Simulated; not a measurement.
# WFeSr2O6, r2SCAN: a self-consistent calculation at fixed positions

Program: an electronic-structure code (development build), plane waves with its own PAW datasets. The cell is a known structure type with other elements put in, at an estimated volume. It was generated, and needn't be a real material.

## Input

Lengths are in Å, energies in eV and positions fractional. Keys for the starting density, mixing and convergence are left out.

```yaml
crystal:
  lattice:
    - [-2.769739, 2.769739, 3.910555]
    - [2.769739, -2.769739, 3.910555]
    - [2.769739, 2.769739, -3.910555]
  atoms:
    - { symbol: W, position: [0.0, 0.0, 0.0] }
    - { symbol: Fe, position: [0.5, 0.5, 0.0] }
    - { symbol: Sr, position: [0.75, 0.25, 0.5] }
    - { symbol: Sr, position: [0.25, 0.75, 0.5] }
    - { symbol: O, position: [0.24, 0.238, 0.478] }
    - { symbol: O, position: [0.238, 0.76, 0.998] }
    - { symbol: O, position: [0.76, 0.762, 0.522] }
    - { symbol: O, position: [0.762, 0.24, 0.002] }
    - { symbol: O, position: [0.236, 0.236, 0.0] }
    - { symbol: O, position: [0.764, 0.764, 0.0] }
kpoints:
  mp_grid: { grid: [4, 4, 5], shift: [0.0, 0.0, 0.0] }
magnetization:
  spin_polarized: false
scf:
  occupations: { method: tetrahedron }
  lower_state_search: "off"
hamiltonian:
  pseudopotentials: { kind: paw }
  xc: r2scan
basis:
  ecutwfc: 500
```

## Result

- Free energy: -25414.6355 eV per cell, -2541.4635 eV per atom (its zero depends on the PAW datasets)
- Valence electrons: 86
- k-points at the start of the run: 42
- Spin: not polarised

Electrons near each atom are the smooth valence density's integral over a sphere (radii in Å: W 1.40, Fe 1.40, Sr 1.40, O 0.95). The spheres may overlap, only waves up to 11 Å⁻¹ are summed, and the values aren't ionic charges.

| Atom | Electrons |
|---|---|
| W 1 | 14.19 |
| Fe 2 | 15.93 |
| Sr 3 | 8.02 |
| Sr 4 | 8.02 |
| O 5 | 5.83 |
| O 6 | 5.83 |
| O 7 | 5.83 |
| O 8 | 5.83 |
| O 9 | 5.84 |
| O 10 | 5.84 |

Long-wave Fourier components of the smooth valence density, as its integral over the cell times exp(-iG·r), in electrons:

| h k l | d, Å | Re | Im |
|---|---|---|---|
| 1 0 -1 | 4.521 | -1.08 | 0.00 |
| 0 1 0 | 4.521 | -1.08 | 0.00 |
| 0 1 -1 | 4.521 | -1.08 | 0.00 |
| 1 0 0 | 4.521 | -1.08 | 0.00 |
| 1 -1 0 | 3.917 | 20.2 | 0.00 |
| 0 0 1 | 3.917 | 20.2 | 0.00 |
| 1 1 -1 | 3.911 | 20.3 | 0.00 |
| 1 -1 -1 | 2.770 | 17.3 | 0.00 |
| 1 -1 1 | 2.770 | 17.3 | 0.00 |
| 0 2 -1 | 2.768 | 17.3 | 0.00 |
| 1 1 -2 | 2.768 | 17.3 | 0.00 |
| 2 0 -1 | 2.768 | 17.3 | 0.00 |
| 1 1 0 | 2.768 | 17.3 | 0.00 |
| 2 -1 0 | 2.362 | -5.07 | 0.00 |

This state isn't known to be the ground state.
